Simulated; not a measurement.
# K2Cu2Cl4, PBE: a self-consistent calculation at fixed positions

Program: an electronic-structure code (development build), plane waves with its own PAW datasets. The cell is a known structure type with other elements put in, at an estimated volume. It was generated, and needn't be a real material.

## Input

Lengths are in Å, energies in eV and positions fractional. Keys for the starting density, mixing and convergence are left out.

```yaml
crystal:
  lattice:
    - [5.183123, 0.0, 0.0]
    - [2.591562, -6.968158, 0.0]
    - [0.0, 0.0, -6.428496]
  atoms:
    - { symbol: K, position: [0.3, 0.4, 0.75] }
    - { symbol: K, position: [0.7, 0.6, 0.25] }
    - { symbol: Cu, position: [0.0, 0.0, 0.75] }
    - { symbol: Cu, position: [0.0, 0.0, 0.25] }
    - { symbol: Cl, position: [0.106, 0.788, 0.0] }
    - { symbol: Cl, position: [0.894, 0.212, 0.5] }
    - { symbol: Cl, position: [0.894, 0.212, 0.0] }
    - { symbol: Cl, position: [0.106, 0.788, 0.5] }
kpoints:
  mp_grid: { grid: [4, 3, 3], shift: [0.0, 0.0, 0.5] }
magnetization:
  spin_polarized: false
scf:
  occupations: { method: fermi_dirac }
  lower_state_search: "off"
hamiltonian:
  pseudopotentials: { kind: paw }
  xc: pbe
basis:
  ecutwfc: 420
```

## Result

- Free energy: -20650.9231 eV per cell, -2581.3654 eV per atom (its zero depends on the PAW datasets)
- Energy extrapolated to zero smearing: -20650.9222 eV per cell
- Valence electrons: 84
- k-points at the start of the run: 14
- Spin: not polarised

Electrons near each atom are the smooth valence density's integral over a sphere (radii in Å: K 1.40, Cu 1.40, Cl 1.28). The spheres may overlap, only waves up to 11 Å⁻¹ are summed, and the values aren't ionic charges.

| Atom | Electrons |
|---|---|
| K 1 | 7.82 |
| K 2 | 7.82 |
| Cu 3 | 19.09 |
| Cu 4 | 19.09 |
| Cl 5 | 6.40 |
| Cl 6 | 6.40 |
| Cl 7 | 6.40 |
| Cl 8 | 6.40 |

Long-wave Fourier components of the smooth valence density, as its integral over the cell times exp(-iG·r), in electrons:

| h k l | d, Å | Re | Im |
|---|---|---|---|
| 0 1 0 | 6.968 | 29.2 | 0.00 |
| 1 0 0 | 4.858 | 46.9 | 0.00 |
| 1 1 0 | 4.858 | 46.9 | 0.00 |
| 0 1 1 | 4.725 | 7.95 | 0.00 |
| 0 1 -1 | 4.725 | -7.95 | 0.00 |
| 1 0 1 | 3.876 | 11.6 | 0.00 |
| 1 0 -1 | 3.876 | -11.6 | 0.00 |
| 1 1 1 | 3.876 | -11.6 | 0.00 |
| 1 1 -1 | 3.876 | 11.6 | 0.00 |
| 0 2 0 | 3.484 | 19.2 | 0.00 |
| 1 -1 0 | 3.459 | 32.8 | 0.00 |
| 1 2 0 | 3.459 | 32.8 | 0.00 |
| 0 0 2 | 3.214 | -25.1 | 0.00 |
| 0 2 1 | 3.063 | -9.84 | 0.00 |

This state isn't known to be the ground state.
